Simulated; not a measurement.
# AlY, PBE: a self-consistent calculation at fixed positions

Program: an electronic-structure code (development build), plane waves with its own PAW datasets. The cell is a known structure type with other elements put in, then strained and with its atoms displaced. It was generated, and needn't be a real material.

## Input

Lengths are in Å, energies in eV and positions fractional. Keys for the starting density, mixing and convergence are left out.

```yaml
crystal:
  lattice:
    - [-0.01096, 2.87679, 2.886254]
    - [2.86468, -0.007601, 2.882894]
    - [2.859121, 2.867873, -0.002042]
  atoms:
    - { symbol: Al, position: [0.022482, 0.989558, 0.023987] }
    - { symbol: "Y", position: [0.511591, 0.529206, 0.484797] }
kpoints:
  mp_grid: { grid: [5, 5, 5], shift: [0.0, 0.0, 0.5] }
magnetization:
  spin_polarized: false
scf:
  occupations: { method: gaussian, width: 0.168 }
  lower_state_search: "off"
hamiltonian:
  pseudopotentials: { kind: paw }
  xc: pbe
basis:
  ecutwfc: 420
```

## Result

- Free energy: -4385.8554 eV per cell, -2192.9277 eV per atom (its zero depends on the PAW datasets)
- Energy extrapolated to zero smearing: -4385.8394 eV per cell
- Valence electrons: 14
- k-points at the start of the run: 63
- Spin: not polarised

Electrons near each atom are the smooth valence density's integral over a sphere (radii in Å: Al 1.40, Y 1.40). The spheres may overlap, only waves up to 11 Å⁻¹ are summed, and the values aren't ionic charges.

| Atom | Electrons |
|---|---|
| Al 1 | 2.15 |
| Y 2 | 9.00 |

Long-wave Fourier components of the smooth valence density, as its integral over the cell times exp(-iG·r), in electrons:

| h k l | d, Å | Re | Im |
|---|---|---|---|
| 1 0 0 | 3.330 | -5.11 | 0.32 |
| 0 1 0 | 3.325 | -5.02 | 1.14 |
| 0 0 1 | 3.317 | -5.08 | -0.68 |
| 1 1 1 | 3.313 | -5.05 | 0.76 |
| 1 1 0 | 2.886 | 5.16 | -1.26 |
| 1 0 1 | 2.876 | 5.26 | -0.03 |
| 0 1 1 | 2.867 | 5.24 | -0.46 |
| 2 1 1 | 2.038 | 2.82 | -0.66 |
| 0 1 -1 | 2.037 | 2.79 | -0.84 |
| 1 -1 0 | 2.037 | 2.88 | 0.35 |
| 1 0 -1 | 2.036 | 2.86 | -0.50 |
| 1 2 1 | 2.032 | 2.71 | -0.99 |
| 1 1 2 | 2.025 | 2.87 | -0.16 |
| 2 1 0 | 1.741 | -2.11 | 0.70 |

This state isn't known to be the ground state.
